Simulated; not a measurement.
# NaBiRb2Cl6, PBE0: a self-consistent calculation at fixed positions

Program: an electronic-structure code (development build), plane waves with its own PAW datasets. The cell is a known structure type with other elements put in, then strained and with its atoms displaced. It was generated, and needn't be a real material.

## Input

Lengths are in Å, energies in eV and positions fractional. Keys for the starting density, mixing and convergence are left out.

```yaml
crystal:
  lattice:
    - [0.005135, 5.466491, 5.462098]
    - [5.465888, -0.003667, 5.4709]
    - [5.461047, 5.470452, 0.001174]
  atoms:
    - { symbol: Na, position: [0.969508, 0.03167, 0.983525] }
    - { symbol: Bi, position: [0.506861, 0.49618, 0.467429] }
    - { symbol: Rb, position: [0.228042, 0.244446, 0.295371] }
    - { symbol: Rb, position: [0.694361, 0.744255, 0.793209] }
    - { symbol: Cl, position: [0.713563, 0.26478, 0.290681] }
    - { symbol: Cl, position: [0.230318, 0.773257, 0.245105] }
    - { symbol: Cl, position: [0.199366, 0.74736, 0.74938] }
    - { symbol: Cl, position: [0.774442, 0.248217, 0.721576] }
    - { symbol: Cl, position: [0.241621, 0.205126, 0.806311] }
    - { symbol: Cl, position: [0.771178, 0.746067, 0.300793] }
kpoints:
  mp_grid: { grid: [2, 2, 2], shift: [0, 0, 0] }
magnetization:
  spin_polarized: false
scf:
  occupations: { method: fermi_dirac }
hamiltonian:
  pseudopotentials: { kind: paw }
  xc: pbe0
basis:
  ecutwfc: 420
```

## Result

The hybrid ran on the mesh above. Its free energy and density were then corrected to a 3×3×3 mesh, by adding the change that a PBE run showed between the two meshes.

- Free energy: -26919.8618 eV per cell, -2691.9862 eV per atom (its zero depends on the PAW datasets)
- Valence electrons: 84
- k-points at the start of the run: 8
- Spin: not polarised

Electrons near each atom are the smooth valence density's integral over a sphere (radii in Å: Na 1.40, Bi 1.40, Rb 1.40, Cl 1.28). The spheres may overlap, only waves up to 11 Å⁻¹ are summed, and the values aren't ionic charges.

| Atom | Electrons |
|---|---|
| Na 1 | 8.36 |
| Bi 2 | 12.63 |
| Rb 3 | 7.42 |
| Rb 4 | 7.42 |
| Cl 5 | 6.38 |
| Cl 6 | 6.21 |
| Cl 7 | 6.21 |
| Cl 8 | 6.23 |
| Cl 9 | 6.21 |
| Cl 10 | 6.20 |

Long-wave Fourier components of the smooth valence density, as its integral over the cell times exp(-iG·r), in electrons:

| h k l | d, Å | Re | Im |
|---|---|---|---|
| 0 1 0 | 6.318 | -2.55 | -1.50 |
| 1 1 1 | 6.312 | -3.00 | -2.11 |
| 0 0 1 | 6.310 | -6.40 | -1.28 |
| 1 0 0 | 6.304 | -2.42 | 1.52 |
| 1 0 1 | 5.470 | 16.3 | 1.00 |
| 1 1 0 | 5.466 | 18.2 | -3.54 |
| 0 1 1 | 5.461 | 17.9 | 5.30 |
| 0 1 -1 | 3.869 | 18.4 | -2.58 |
| 1 2 1 | 3.867 | 18.8 | 1.21 |
| 1 1 2 | 3.865 | 16.1 | -3.83 |
| 1 -1 0 | 3.865 | 17.9 | -0.84 |
| 2 1 1 | 3.864 | 16.9 | 11.7 |
| 1 0 -1 | 3.860 | 17.4 | -3.93 |
| 1 -1 1 | 3.300 | -3.25 | 1.95 |

This state isn't known to be the ground state.
